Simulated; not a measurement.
# Ru4, a composed functional: a self-consistent calculation at fixed positions

Program: an electronic-structure code (development build), plane waves with its own PAW datasets. The cell is strained, with displaced atoms. It was generated, and needn't be a real material.

## Input

Lengths are in Å, energies in eV and positions fractional. Keys for the starting density, mixing and convergence are left out.

```yaml
crystal:
  lattice:
    - [1.362001, 2.396608, 0.066006]
    - [-4.138692, 2.427039, -0.115466]
    - [0.143683, 0.037736, 4.181916]
  atoms:
    - { symbol: Ru, position: [0.47148, 0.202087, 0.245467], spin: 2.0 }
    - { symbol: Ru, position: [0.008477, 0.642506, 0.260578], spin: 2.0 }
    - { symbol: Ru, position: [0.036197, 0.358246, 0.749913], spin: 2.0 }
    - { symbol: Ru, position: [0.529701, 0.83116, 0.762597], spin: 2.0 }
kpoints:
  mp_grid: { grid: [4, 2, 3], shift: [0, 0, 0] }
magnetization:
  spin_polarized: true
scf:
  occupations: { method: gaussian, width: 0.1996 }
hamiltonian:
  pseudopotentials: { kind: paw }
  xc:
    exchange: pbe
    correlation: pbe
    exx: { coeff: 0.154, omega: 0.173 }
basis:
  ecutwfc: 420
```

## Result

The hybrid ran on the mesh above. Its free energy and density were then corrected to a 6×4×4 mesh, by adding the change that a PBE run showed between the two meshes.

- Free energy: -23517.9202 eV per cell, -5879.4801 eV per atom (its zero depends on the PAW datasets)
- Valence electrons: 64
- k-points at the start of the run: 14
- Spin: collinear, with every site's spin moment under 0.01 μB

Electrons near each atom are the smooth valence density's integral over a sphere (radii in Å: Ru 1.40). The spheres may overlap, only waves up to 11 Å⁻¹ are summed, and the values aren't ionic charges.

| Atom | Electrons |
|---|---|
| Ru 1 | 15.48 |
| Ru 2 | 15.55 |
| Ru 3 | 15.56 |
| Ru 4 | 15.33 |

Long-wave Fourier components of the smooth valence density, as its integral over the cell times exp(-iG·r), in electrons:

| h k l | d, Å | Re | Im |
|---|---|---|---|
| 0 1 0 | 4.793 | -6.07 | -1.02 |
| 0 0 1 | 4.174 | 0.50 | 0.00 |
| 0 1 -1 | 3.228 | 3.69 | -2.01 |
| 0 1 1 | 3.073 | -1.80 | 1.74 |
| 1 0 0 | 2.754 | 0.04 | -2.41 |
| 1 1 0 | 2.404 | -18.6 | 2.38 |
| 0 2 0 | 2.396 | -13.3 | 2.18 |
| 1 -1 0 | 2.372 | -11.4 | 0.81 |
| 1 0 1 | 2.353 | -2.67 | -0.03 |
| 1 0 -1 | 2.248 | 0.13 | 0.21 |
| 1 -1 1 | 2.124 | -22.5 | 0.80 |
| 0 2 -1 | 2.124 | 20.9 | -1.22 |
| 1 1 1 | 2.100 | 18.9 | -2.93 |
| 0 0 2 | 2.087 | -24.3 | 1.42 |

This state isn't known to be the ground state.
